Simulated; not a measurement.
# Pd3Tm, a composed functional: a self-consistent calculation at fixed positions

Program: an electronic-structure code (development build), plane waves with its own PAW datasets. The cell matches entry 1537931 of the Crystallography Open Database, at 0.977 times its volume per atom.

## Input

Lengths are in Å, energies in eV and positions fractional. Keys for the starting density, mixing and convergence are left out.

```yaml
crystal:
  lattice:
    - [4.012763, 0.0, 0.0]
    - [0.0, 4.012763, 0.0]
    - [0.0, 0.0, 4.012763]
  atoms:
    - { symbol: Pd, position: [0.0, 0.5, 0.5] }
    - { symbol: Pd, position: [0.5, 0.0, 0.5] }
    - { symbol: Pd, position: [0.5, 0.5, 0.0] }
    - { symbol: Tm, position: [0.0, 0.0, 0.0] }
kpoints:
  mp_grid: { grid: [3, 3, 3], shift: [0, 0, 0] }
magnetization:
  spin_polarized: false
scf:
  occupations: { method: gaussian, width: 0.1921 }
hamiltonian:
  pseudopotentials: { kind: paw }
  xc:
    exchange: hjs_pbesol
    correlation: pbesol
    exx: { coeff: 0.329, omega: 0.265 }
basis:
  ecutwfc: 420
```

## Result

The hybrid ran on the mesh above. Its free energy and density were then corrected to a 5×5×5 mesh, by adding the change that a PBEsol run showed between the two meshes.

- Free energy: -33636.8815 eV per cell, -8409.2204 eV per atom (its zero depends on the PAW datasets)
- Valence electrons: 77
- k-points at the start of the run: 4
- Spin: not polarised

Electrons near each atom are the smooth valence density's integral over a sphere (radii in Å: Pd 1.40, Tm 1.40). The spheres may overlap, only waves up to 11 Å⁻¹ are summed, and the values aren't ionic charges.

| Atom | Electrons |
|---|---|
| Pd 1 | 17.49 |
| Pd 2 | 17.49 |
| Pd 3 | 17.49 |
| Tm 4 | 20.85 |

Long-wave Fourier components of the smooth valence density, as its integral over the cell times exp(-iG·r), in electrons:

| h k l | d, Å | Re | Im |
|---|---|---|---|
| 0 0 1 | 4.013 | 3.89 | 0.00 |
| 0 1 0 | 4.013 | 3.89 | 0.00 |
| 1 0 0 | 4.013 | 3.89 | 0.00 |
| 0 1 1 | 2.837 | 3.86 | 0.00 |
| 0 1 -1 | 2.837 | 3.86 | 0.00 |
| 1 0 1 | 2.837 | 3.86 | 0.00 |
| 1 0 -1 | 2.837 | 3.86 | 0.00 |
| 1 1 0 | 2.837 | 3.86 | 0.00 |
| 1 -1 0 | 2.837 | 3.86 | 0.00 |
| 1 1 1 | 2.317 | 40.1 | 0.00 |
| 1 1 -1 | 2.317 | 40.1 | 0.00 |
| 1 -1 1 | 2.317 | 40.1 | 0.00 |
| 1 -1 -1 | 2.317 | 40.1 | 0.00 |
| 0 0 2 | 2.006 | 33.8 | 0.00 |

This state isn't known to be the ground state.
